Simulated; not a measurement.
# Na6N5Pb, revPBE: a self-consistent calculation at fixed positions

Program: an electronic-structure code (development build), plane waves with its own PAW datasets. The cell is a known structure type with other elements put in, at an estimated volume. It was generated, and needn't be a real material.

## Input

Lengths are in Å, energies in eV and positions fractional. Keys for the starting density, mixing and convergence are left out.

```yaml
crystal:
  lattice:
    - [0.0, 0.0, 5.593241]
    - [3.887025, -3.887025, 2.79662]
    - [3.887025, 3.887025, -2.79662]
  atoms:
    - { symbol: Na, position: [0.283, 0.0, 0.586] }
    - { symbol: Na, position: [0.283, 0.414, 0.0] }
    - { symbol: Na, position: [0.697, 0.0, 0.414] }
    - { symbol: Na, position: [0.697, 0.586, 0.0] }
    - { symbol: "N", position: [0.0, 0.272, 0.272] }
    - { symbol: "N", position: [0.272, 0.728, 0.272] }
    - { symbol: "N", position: [0.0, 0.728, 0.728] }
    - { symbol: "N", position: [0.728, 0.272, 0.728] }
    - { symbol: "N", position: [0.45, 0.0, 0.0] }
    - { symbol: Na, position: [0.75, 0.5, 0.5] }
    - { symbol: Na, position: [0.25, 0.5, 0.5] }
    - { symbol: Pb, position: [0.06, 0.0, 0.0] }
kpoints:
  mp_grid: { grid: [4, 4, 4], shift: [0.0, 0.5, 0.5] }
magnetization:
  spin_polarized: false
scf:
  occupations: { method: fermi_dirac }
  lower_state_search: "off"
hamiltonian:
  pseudopotentials: { kind: paw }
  xc: revpbe
basis:
  ecutwfc: 420
```

## Result

- Free energy: -22761.8923 eV per cell, -1896.8244 eV per atom (its zero depends on the PAW datasets)
- Energy extrapolated to zero smearing: -22761.6317 eV per cell
- Valence electrons: 93
- k-points at the start of the run: 11
- Spin: not polarised

Electrons near each atom are the smooth valence density's integral over a sphere (radii in Å: Na 1.40, N 1.02, Pb 1.40). The spheres may overlap, only waves up to 11 Å⁻¹ are summed, and the values aren't ionic charges.

| Atom | Electrons |
|---|---|
| Na 1 | 8.55 |
| Na 2 | 8.55 |
| Na 3 | 8.55 |
| Na 4 | 8.55 |
| N 5 | 4.64 |
| N 6 | 4.64 |
| N 7 | 4.64 |
| N 8 | 4.64 |
| N 9 | 4.63 |
| Na 10 | 8.69 |
| Na 11 | 8.69 |
| Pb 12 | 12.44 |

Long-wave Fourier components of the smooth valence density, as its integral over the cell times exp(-iG·r), in electrons:

| h k l | d, Å | Re | Im |
|---|---|---|---|
| 0 0 1 | 5.497 | -0.41 | 0.00 |
| 0 1 0 | 5.497 | -0.41 | 0.00 |
| 1 0 0 | 4.540 | 4.70 | -5.60 |
| 1 0 -1 | 4.540 | 4.70 | -5.60 |
| 1 1 0 | 4.540 | 4.70 | -5.60 |
| 1 1 -1 | 4.540 | 4.70 | -5.60 |
| 0 1 -1 | 3.887 | 3.21 | 0.00 |
| 0 1 1 | 3.887 | 3.21 | 0.00 |
| 1 0 1 | 2.953 | 2.00 | -3.36 |
| 1 0 -2 | 2.953 | 2.00 | -3.36 |
| 1 1 1 | 2.953 | 2.00 | -3.36 |
| 1 1 -2 | 2.953 | 2.00 | -3.36 |
| 1 2 0 | 2.953 | 2.00 | -3.36 |
| 1 2 -1 | 2.953 | 2.00 | -3.36 |

This state isn't known to be the ground state.
